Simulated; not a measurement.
# Yb3Pd3Tl3, PBE: a self-consistent calculation at fixed positions

Program: an electronic-structure code (development build), plane waves with its own PAW datasets. The cell is strained, with displaced atoms. It was generated, and needn't be a real material.

## Input

Lengths are in Å, energies in eV and positions fractional. Keys for the starting density, mixing and convergence are left out.

```yaml
crystal:
  lattice:
    - [4.074051, 6.800586, 0.040739]
    - [-3.743639, 6.609823, 0.035027]
    - [0.002885, 0.022096, 4.084814]
  atoms:
    - { symbol: Yb, position: [0.582206, 0.422373, 0.52867] }
    - { symbol: Yb, position: [0.407705, 0.02134, 0.497113] }
    - { symbol: Yb, position: [0.982745, 0.575857, 0.537952] }
    - { symbol: Pd, position: [0.990116, 0.003963, 0.514171] }
    - { symbol: Pd, position: [0.32229, 0.328027, 0.021826] }
    - { symbol: Pd, position: [0.673222, 0.668916, 0.961458] }
    - { symbol: Tl, position: [0.268204, 0.749067, 0.026475] }
    - { symbol: Tl, position: [0.734596, 0.01106, 0.039449] }
    - { symbol: Tl, position: [0.005546, 0.244262, 0.990867] }
kpoints:
  mp_grid: { grid: [3, 3, 5], shift: [0.0, 0.0, 0.0] }
magnetization:
  spin_polarized: false
scf:
  occupations: { method: fermi_dirac }
  lower_state_search: "off"
hamiltonian:
  pseudopotentials: { kind: paw }
  xc: pbe
basis:
  ecutwfc: 420
```

## Result

- Free energy: -96640.9525 eV per cell, -10737.8836 eV per atom (its zero depends on the PAW datasets)
- Energy extrapolated to zero smearing: -96640.7561 eV per cell
- Valence electrons: 165
- k-points at the start of the run: 23
- Spin: not polarised

Electrons near each atom are the smooth valence density's integral over a sphere (radii in Å: Yb 1.40, Pd 1.40, Tl 1.40). The spheres may overlap, only waves up to 11 Å⁻¹ are summed, and the values aren't ionic charges.

| Atom | Electrons |
|---|---|
| Yb 1 | 21.98 |
| Yb 2 | 22.01 |
| Yb 3 | 22.01 |
| Pd 4 | 17.29 |
| Pd 5 | 17.28 |
| Pd 6 | 17.29 |
| Tl 7 | 11.34 |
| Tl 8 | 11.38 |
| Tl 9 | 11.42 |

Long-wave Fourier components of the smooth valence density, as its integral over the cell times exp(-iG·r), in electrons:

| h k l | d, Å | Re | Im |
|---|---|---|---|
| 1 0 0 | 6.896 | -5.07 | 1.63 |
| 1 1 0 | 6.699 | -9.54 | -3.25 |
| 0 1 0 | 6.608 | -4.79 | -4.47 |
| 0 0 1 | 4.085 | -15.9 | 7.13 |
| 2 1 0 | 3.962 | 5.92 | 14.6 |
| 1 -1 0 | 3.905 | 12.2 | -18.6 |
| 1 2 0 | 3.798 | 11.5 | -9.80 |
| 1 0 1 | 3.525 | -11.3 | 0.60 |
| 1 1 1 | 3.505 | -0.34 | -0.98 |
| 1 0 -1 | 3.504 | 0.81 | -5.34 |
| 0 1 1 | 3.482 | -7.13 | -6.36 |
| 1 1 -1 | 3.470 | -9.83 | 1.48 |
| 0 1 -1 | 3.467 | -0.90 | 10.3 |
| 2 0 0 | 3.448 | 23.3 | 5.76 |

This state isn't known to be the ground state.
